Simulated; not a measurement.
# La4O4Br3F, r2SCAN: a self-consistent calculation at fixed positions

Program: an electronic-structure code (development build), plane waves with its own PAW datasets. The cell is a crystal's, with a point defect. It was generated, and needn't be a real material.

## Input

Lengths are in Å, energies in eV and positions fractional. Keys for the starting density, mixing and convergence are left out.

```yaml
crystal:
  lattice:
    - [8.048921, 0.077022, 0.037414]
    - [0.038511, 3.959498, -0.009724]
    - [0.033212, -0.017264, 7.088179]
  atoms:
    - { symbol: La, position: [0.005583, 0.496836, 0.159425] }
    - { symbol: La, position: [0.505871, 0.491383, 0.158343] }
    - { symbol: La, position: [0.258567, 0.001965, 0.840186] }
    - { symbol: La, position: [0.760108, 0.998805, 0.828429] }
    - { symbol: O, position: [0.998412, 0.9843, 0.006916] }
    - { symbol: O, position: [0.506792, 0.000195, 0.991724] }
    - { symbol: O, position: [0.249283, 0.499234, 0.000734] }
    - { symbol: O, position: [0.744262, 0.508659, 0.994572] }
    - { symbol: Br, position: [0.004219, 0.492375, 0.642431] }
    - { symbol: F, position: [0.49764, 0.518812, 0.659611] }
    - { symbol: Br, position: [0.249234, 0.008236, 0.369141] }
    - { symbol: Br, position: [0.748462, 0.984547, 0.385928] }
kpoints:
  mp_grid: { grid: [3, 5, 3], shift: [0.0, 0.0, 0.0] }
magnetization:
  spin_polarized: false
scf:
  occupations: { method: fermi_dirac }
  lower_state_search: "off"
hamiltonian:
  pseudopotentials: { kind: paw }
  xc: r2scan
basis:
  ecutwfc: 500
```

## Result

- Free energy: -36548.1315 eV per cell, -3045.6776 eV per atom (its zero depends on the PAW datasets)
- Energy extrapolated to zero smearing: -36548.1315 eV per cell
- Valence electrons: 96
- k-points at the start of the run: 23
- Spin: not polarised

Electrons near each atom are the smooth valence density's integral over a sphere (radii in Å: La 1.40, O 0.95, Br 1.40, F 0.96). The spheres may overlap, only waves up to 11 Å⁻¹ are summed, and the values aren't ionic charges.

| Atom | Electrons |
|---|---|
| La 1 | 8.40 |
| La 2 | 8.36 |
| La 3 | 8.33 |
| La 4 | 8.33 |
| O 5 | 5.83 |
| O 6 | 5.82 |
| O 7 | 5.83 |
| O 8 | 5.82 |
| Br 9 | 6.24 |
| F 10 | 6.66 |
| Br 11 | 6.21 |
| Br 12 | 6.20 |

Long-wave Fourier components of the smooth valence density, as its integral over the cell times exp(-iG·r), in electrons:

| h k l | d, Å | Re | Im |
|---|---|---|---|
| 1 0 0 | 8.047 | -0.78 | 0.06 |
| 0 0 1 | 7.088 | 25.6 | 2.68 |
| 1 0 1 | 5.344 | -0.66 | -2.33 |
| 1 0 -1 | 5.294 | 0.80 | 1.49 |
| 2 0 0 | 4.024 | 2.00 | -0.40 |
| 0 1 0 | 3.959 | -1.98 | 1.03 |
| 1 1 0 | 3.580 | 1.40 | 0.22 |
| 0 0 2 | 3.544 | 7.67 | -1.71 |
| 1 -1 0 | 3.525 | 3.36 | 0.67 |
| 2 0 1 | 3.513 | -1.50 | -4.62 |
| 2 0 -1 | 3.485 | 1.81 | 3.69 |
| 0 1 -1 | 3.464 | 0.50 | -3.87 |
| 0 1 1 | 3.449 | -0.78 | 4.03 |
| 1 0 2 | 3.255 | 1.18 | 1.55 |

This state isn't known to be the ground state.
